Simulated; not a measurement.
# Ge8Pt8Se7Te, a composed functional: a self-consistent calculation at fixed positions

Program: an electronic-structure code (development build), plane waves with its own PAW datasets. The cell is a crystal's, with a point defect. It was generated, and needn't be a real material.

## Input

Lengths are in Å, energies in eV and positions fractional. Keys for the starting density, mixing and convergence are left out.

```yaml
crystal:
  lattice:
    - [6.207477, 0.007769, -0.00499]
    - [0.002871, 6.262829, 6.184166]
    - [-0.012813, -6.264691, 6.186053]
  atoms:
    - { symbol: Ge, position: [0.380736, 0.378207, 0.243186] }
    - { symbol: Ge, position: [0.381884, 0.879845, 0.743198] }
    - { symbol: Ge, position: [0.615862, 0.987718, 0.128207] }
    - { symbol: Ge, position: [0.620442, 0.48574, 0.627125] }
    - { symbol: Ge, position: [0.128875, 0.622036, 0.489316] }
    - { symbol: Ge, position: [0.111887, 0.130404, 0.995168] }
    - { symbol: Ge, position: [0.877623, 0.240643, 0.377788] }
    - { symbol: Ge, position: [0.88759, 0.74487, 0.878326] }
    - { symbol: Pt, position: [0.007691, 0.868701, 0.130162] }
    - { symbol: Pt, position: [0.010817, 0.377194, 0.62407] }
    - { symbol: Pt, position: [0.990624, 0.382286, 0.116621] }
    - { symbol: Pt, position: [0.995076, 0.874657, 0.623539] }
    - { symbol: Pt, position: [0.482536, 0.119664, 0.376754] }
    - { symbol: Pt, position: [0.502334, 0.62238, 0.883966] }
    - { symbol: Pt, position: [0.505792, 0.632264, 0.369218] }
    - { symbol: Pt, position: [0.514496, 0.122231, 0.869402] }
    - { symbol: Se, position: [0.618647, 0.379223, 0.002512] }
    - { symbol: Te, position: [0.614357, 0.877454, 0.502537] }
    - { symbol: Se, position: [0.382523, 0.747961, 0.129908] }
    - { symbol: Se, position: [0.375229, 0.252932, 0.633951] }
    - { symbol: Se, position: [0.885682, 0.623874, 0.25107] }
    - { symbol: Se, position: [0.883257, 0.122248, 0.750259] }
    - { symbol: Se, position: [0.112671, 0.002877, 0.378934] }
    - { symbol: Se, position: [0.115255, 0.501913, 0.879844] }
kpoints:
  mp_grid: { grid: [3, 2, 2], shift: [0.0, 0.0, 0.0] }
magnetization:
  spin_polarized: false
scf:
  occupations: { method: fermi_dirac }
  lower_state_search: "off"
hamiltonian:
  pseudopotentials: { kind: paw }
  xc:
    exchange: { pbe: { weight: 1.0, kappa: 1.115, mu: 0.2149 } }
    correlation: pbe
basis:
  ecutwfc: 420
```

## Result

- Free energy: -179832.6851 eV per cell, -7493.0285 eV per atom (its zero depends on the PAW datasets)
- Energy extrapolated to zero smearing: -179832.6480 eV per cell
- Valence electrons: 384
- k-points at the start of the run: 8
- Spin: not polarised

Electrons near each atom are the smooth valence density's integral over a sphere (radii in Å: Ge 1.40, Pt 1.40, Se 1.40, Te 1.40). The spheres may overlap, only waves up to 11 Å⁻¹ are summed, and the values aren't ionic charges.

| Atom | Electrons |
|---|---|
| Ge 1 | 12.83 |
| Ge 2 | 12.95 |
| Ge 3 | 12.83 |
| Ge 4 | 12.80 |
| Ge 5 | 12.85 |
| Ge 6 | 12.78 |
| Ge 7 | 12.79 |
| Ge 8 | 12.85 |
| Pt 9 | 17.04 |
| Pt 10 | 17.04 |
| Pt 11 | 17.08 |
| Pt 12 | 17.09 |
| Pt 13 | 17.09 |
| Pt 14 | 17.00 |
| Pt 15 | 17.14 |
| Pt 16 | 17.03 |
| Se 17 | 15.15 |
| Te 18 | 14.38 |
| Se 19 | 15.18 |
| Se 20 | 15.13 |
| Se 21 | 15.15 |
| Se 22 | 15.12 |
| Se 23 | 15.16 |
| Se 24 | 15.13 |

Long-wave Fourier components of the smooth valence density, as its integral over the cell times exp(-iG·r), in electrons:

| h k l | d, Å | Re | Im |
|---|---|---|---|
| 0 0 1 | 8.803 | 1.19 | -0.85 |
| 0 1 0 | 8.801 | -1.01 | 1.35 |
| 0 1 -1 | 6.264 | -21.9 | -0.24 |
| 1 0 0 | 6.207 | 1.36 | -1.09 |
| 0 1 1 | 6.185 | 0.63 | 3.11 |
| 1 0 -1 | 5.080 | 0.86 | 2.87 |
| 1 1 0 | 5.074 | -0.58 | -0.22 |
| 1 -1 0 | 5.071 | -1.19 | 0.39 |
| 1 0 1 | 5.066 | -1.45 | 4.10 |
| 1 1 -1 | 4.415 | 8.36 | 0.73 |
| 1 -1 1 | 4.404 | -6.67 | 0.69 |
| 0 0 2 | 4.402 | -0.90 | -0.29 |
| 0 2 0 | 4.400 | 3.40 | 0.09 |
| 1 -1 -1 | 4.385 | -1.08 | 0.25 |

This state isn't known to be the ground state.
